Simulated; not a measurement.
# P2Hf2S2, HSE06: a self-consistent calculation at fixed positions

Program: an electronic-structure code (development build), plane waves with its own PAW datasets. The cell is a known structure type with other elements put in, then strained and with its atoms displaced. It was generated, and needn't be a real material.

## Input

Lengths are in Å, energies in eV and positions fractional. Keys for the starting density, mixing and convergence are left out.

```yaml
crystal:
  lattice:
    - [3.670563, -0.069646, 0.013961]
    - [-0.069646, 3.666426, 0.004909]
    - [0.030706, 0.010797, 8.172452]
  atoms:
    - { symbol: P, position: [0.052708, 0.980366, 0.996315] }
    - { symbol: P, position: [0.545982, 0.48896, 0.000766] }
    - { symbol: Hf, position: [0.975401, 0.471926, 0.252483] }
    - { symbol: Hf, position: [0.52988, 0.989599, 0.719853] }
    - { symbol: S, position: [0.995686, 0.494552, 0.622354] }
    - { symbol: S, position: [0.489804, 0.941884, 0.352694] }
kpoints:
  mp_grid: { grid: [3, 3, 1], shift: [0, 0, 0] }
magnetization:
  spin_polarized: false
scf:
  occupations: { method: fermi_dirac }
hamiltonian:
  pseudopotentials: { kind: paw }
  xc: hse06
basis:
  ecutwfc: 420
```

## Result

The hybrid ran on the mesh above. Its free energy and density were then corrected to a 5×5×3 mesh, by adding the change that a PBE run showed between the two meshes.

- Free energy: -34767.1280 eV per cell, -5794.5213 eV per atom (its zero depends on the PAW datasets)
- Valence electrons: 74
- k-points at the start of the run: 5
- Spin: not polarised

Electrons near each atom are the smooth valence density's integral over a sphere (radii in Å: P 1.39, Hf 1.40, S 1.32). The spheres may overlap, only waves up to 11 Å⁻¹ are summed, and the values aren't ionic charges.

| Atom | Electrons |
|---|---|
| P 1 | 4.59 |
| P 2 | 4.62 |
| Hf 3 | 23.84 |
| Hf 4 | 23.72 |
| S 5 | 5.45 |
| S 6 | 5.44 |

Long-wave Fourier components of the smooth valence density, as its integral over the cell times exp(-iG·r), in electrons:

| h k l | d, Å | Re | Im |
|---|---|---|---|
| 0 0 1 | 8.172 | -3.28 | -0.92 |
| 0 0 2 | 4.086 | -34.4 | -6.96 |
| 1 0 0 | 3.668 | 0.12 | 6.44 |
| 0 1 0 | 3.664 | -0.03 | -0.85 |
| 1 0 1 | 3.356 | 2.01 | -32.1 |
| 0 1 1 | 3.347 | -6.17 | 31.2 |
| 0 1 -1 | 3.340 | 0.73 | -32.5 |
| 1 0 -1 | 3.337 | 3.49 | 30.6 |
| 1 0 2 | 2.740 | 0.76 | -3.36 |
| 0 1 2 | 2.732 | -0.13 | -0.38 |
| 0 1 -2 | 2.724 | 0.67 | 3.80 |
| 0 0 3 | 2.724 | 15.4 | 3.38 |
| 1 0 -2 | 2.720 | -1.86 | -7.34 |
| 1 -1 0 | 2.643 | -32.8 | 3.89 |

This state isn't known to be the ground state.
